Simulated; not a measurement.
# NbO6NdYb2, PBE +U: a self-consistent calculation at fixed positions

Program: an electronic-structure code (development build), plane waves with its own PAW datasets. The cell is a slab in vacuum. It was generated, and needn't be a real material.

## Input

Lengths are in Å, energies in eV and positions fractional. Keys for the starting density, mixing and convergence are left out.

```yaml
crystal:
  lattice:
    - [5.568167, 0.0, 0.0]
    - [-0.021226, 5.520185, 0.0]
    - [0.0, 0.0, 19.08549674]
  atoms:
    - { symbol: Nb, position: [0.61484, 0.627325, 0.44902322], spin: 1.0 }
    - { symbol: O, position: [0.614173, 0.628485, 0.54093931], spin: 0.0 }
    - { symbol: O, position: [0.116353, 0.112337, 0.55463564], spin: 0.0 }
    - { symbol: Nd, position: [0.131005, 0.11691, 0.44599606], spin: -3.0 }
    - { symbol: O, position: [0.421492, 0.362575, 0.45060503], spin: 0.0 }
    - { symbol: O, position: [0.345346, 0.82551, 0.44581557], spin: 0.0 }
    - { symbol: O, position: [0.831322, 0.888691, 0.44536436], spin: 0.0 }
    - { symbol: O, position: [0.867915, 0.426841, 0.44758741], spin: 0.0 }
    - { symbol: Yb, position: [0.100815, 0.626016, 0.55280291], spin: 1.0 }
    - { symbol: Yb, position: [0.607938, 0.104519, 0.5508616], spin: -1.0 }
kpoints:
  mp_grid: { grid: [3, 3, 1], shift: [0.0, 0.5, 0.0] }
magnetization:
  spin_polarized: true
scf:
  occupations: { method: fermi_dirac }
hamiltonian:
  pseudopotentials: { kind: paw }
  xc: pbe
  hubbard:
    projectors: all-electron-ortho-atomic
    sites: [{ species: Nd, l: f, u_eff: 5.7 }]
efield:
  axis: 3
  dipole_correction: true
basis:
  ecutwfc: 420
```

## Result

- Free energy: -42883.5306 eV per cell, -4288.3531 eV per atom (its zero depends on the PAW datasets)
- Energy extrapolated to zero smearing: -42883.4262 eV per cell
- Valence electrons: 111
- k-points at the start of the run: 5
- Spin: collinear
- Total spin moment of the cell: about -3.0 μB

Electrons near each atom are the smooth valence density's integral over a sphere (radii in Å: Nb 1.40, O 0.95, Nd 1.40, Yb 1.40). The spheres may overlap, only waves up to 11 Å⁻¹ are summed, and the values aren't ionic charges. The spin moments are the program's own, from other spheres that don't overlap.

| Atom | Electrons | Spin moment, μB |
|---|---|---|
| Nb 1 | 13.48 | 0.00 |
| O 2 | 5.80 | 0.00 |
| O 3 | 5.61 | 0.01 |
| Nd 4 | 12.29 | -2.73 |
| O 5 | 5.88 | 0.01 |
| O 6 | 5.89 | 0.01 |
| O 7 | 5.84 | 0.01 |
| O 8 | 5.84 | 0.01 |
| Yb 9 | 21.90 | 0.00 |
| Yb 10 | 21.91 | 0.00 |

Eigenvalues of the Hubbard occupation matrices (spin up; spin down):

- Nd 4 4f: 0.00 0.01 0.01 0.01 0.02 0.04 0.04; 0.00 0.02 0.05 0.05 0.99 1.00 1.00

Long-wave Fourier components of the smooth valence density, as its integral over the cell times exp(-iG·r), in electrons:

| h k l | d, Å | Re | Im |
|---|---|---|---|
| 0 0 1 | 19.085 | -104 | 2.31 |
| 0 0 2 | 9.543 | 84.3 | -4.48 |
| 0 0 3 | 6.362 | -56.2 | 6.53 |
| 1 0 0 | 5.568 | -1.28 | 1.23 |
| 0 1 0 | 5.520 | 1.42 | 4.41 |
| 1 0 1 | 5.345 | 1.90 | -0.25 |
| 1 0 -1 | 5.345 | 1.07 | -2.46 |
| 0 1 1 | 5.303 | -1.08 | -3.26 |
| 0 1 -1 | 5.303 | -1.23 | -5.12 |
| 1 0 2 | 4.809 | -2.73 | -0.35 |
| 1 0 -2 | 4.809 | -1.27 | 3.67 |
| 0 1 2 | 4.778 | 0.33 | 1.78 |
| 0 1 -2 | 4.778 | 0.58 | 5.37 |
| 0 0 4 | 4.771 | 24.9 | -8.36 |

This state isn't known to be the ground state. An open f shell has many self-consistent states, and a run often ends in a higher one.
